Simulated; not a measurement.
# La2OsO4, PBEsol: a self-consistent calculation at fixed positions

Program: an electronic-structure code (development build), plane waves with its own PAW datasets. The cell is a known structure type with other elements put in, at an estimated volume. It was generated, and needn't be a real material.

## Input

Lengths are in Å, energies in eV and positions fractional. Keys for the starting density, mixing and convergence are left out.

```yaml
crystal:
  lattice:
    - [0.0, 4.08, 0.0]
    - [4.08, 0.0, 0.0]
    - [2.04, 2.04, -6.348903]
  atoms:
    - { symbol: La, position: [0.351, 0.351, 0.298] }
    - { symbol: La, position: [0.649, 0.649, 0.702] }
    - { symbol: Os, position: [0.0, 0.0, 0.0] }
    - { symbol: O, position: [0.5, 0.0, 0.0] }
    - { symbol: O, position: [0.0, 0.5, 0.0] }
    - { symbol: O, position: [0.75, 0.25, 0.5] }
    - { symbol: O, position: [0.25, 0.75, 0.5] }
kpoints:
  mp_grid: { grid: [5, 5, 3], shift: [0.0, 0.0, 0.5] }
magnetization:
  spin_polarized: false
scf:
  occupations: { method: fermi_dirac }
  lower_state_search: "off"
hamiltonian:
  pseudopotentials: { kind: paw }
  xc: pbesol
total_charge: 1
basis:
  ecutwfc: 420
```

## Result

- Free energy: -25835.9041 eV per cell, -3690.8434 eV per atom (its zero depends on the PAW datasets)
- Energy extrapolated to zero smearing: -25835.8401 eV per cell
- Valence electrons: 61
- k-points at the start of the run: 24
- Spin: not polarised

Electrons near each atom are the smooth valence density's integral over a sphere (radii in Å: La 1.40, Os 1.40, O 0.95). The spheres may overlap, only waves up to 11 Å⁻¹ are summed, and the values aren't ionic charges.

| Atom | Electrons |
|---|---|
| La 1 | 8.19 |
| La 2 | 8.19 |
| Os 3 | 14.72 |
| O 4 | 5.61 |
| O 5 | 5.61 |
| O 6 | 5.60 |
| O 7 | 5.60 |

Long-wave Fourier components of the smooth valence density, as its integral over the cell times exp(-iG·r), in electrons:

| h k l | d, Å | Re | Im |
|---|---|---|---|
| 0 0 1 | 6.349 | 8.36 | 0.00 |
| 0 1 0 | 3.884 | 4.24 | 0.00 |
| 0 1 1 | 3.884 | 4.24 | 0.00 |
| 1 0 0 | 3.884 | 4.24 | 0.00 |
| 1 0 1 | 3.884 | 4.24 | 0.00 |
| 0 0 2 | 3.175 | 20.3 | 0.00 |
| 0 1 2 | 2.938 | 16.0 | 0.00 |
| 0 1 -1 | 2.938 | 16.0 | 0.00 |
| 1 0 2 | 2.938 | 16.0 | 0.00 |
| 1 0 -1 | 2.938 | 16.0 | 0.00 |
| 1 1 1 | 2.885 | -1.14 | 0.00 |
| 1 -1 0 | 2.885 | -1.14 | 0.00 |
| 1 1 0 | 2.627 | 6.15 | 0.00 |
| 1 1 2 | 2.627 | 6.15 | 0.00 |

This state isn't known to be the ground state.
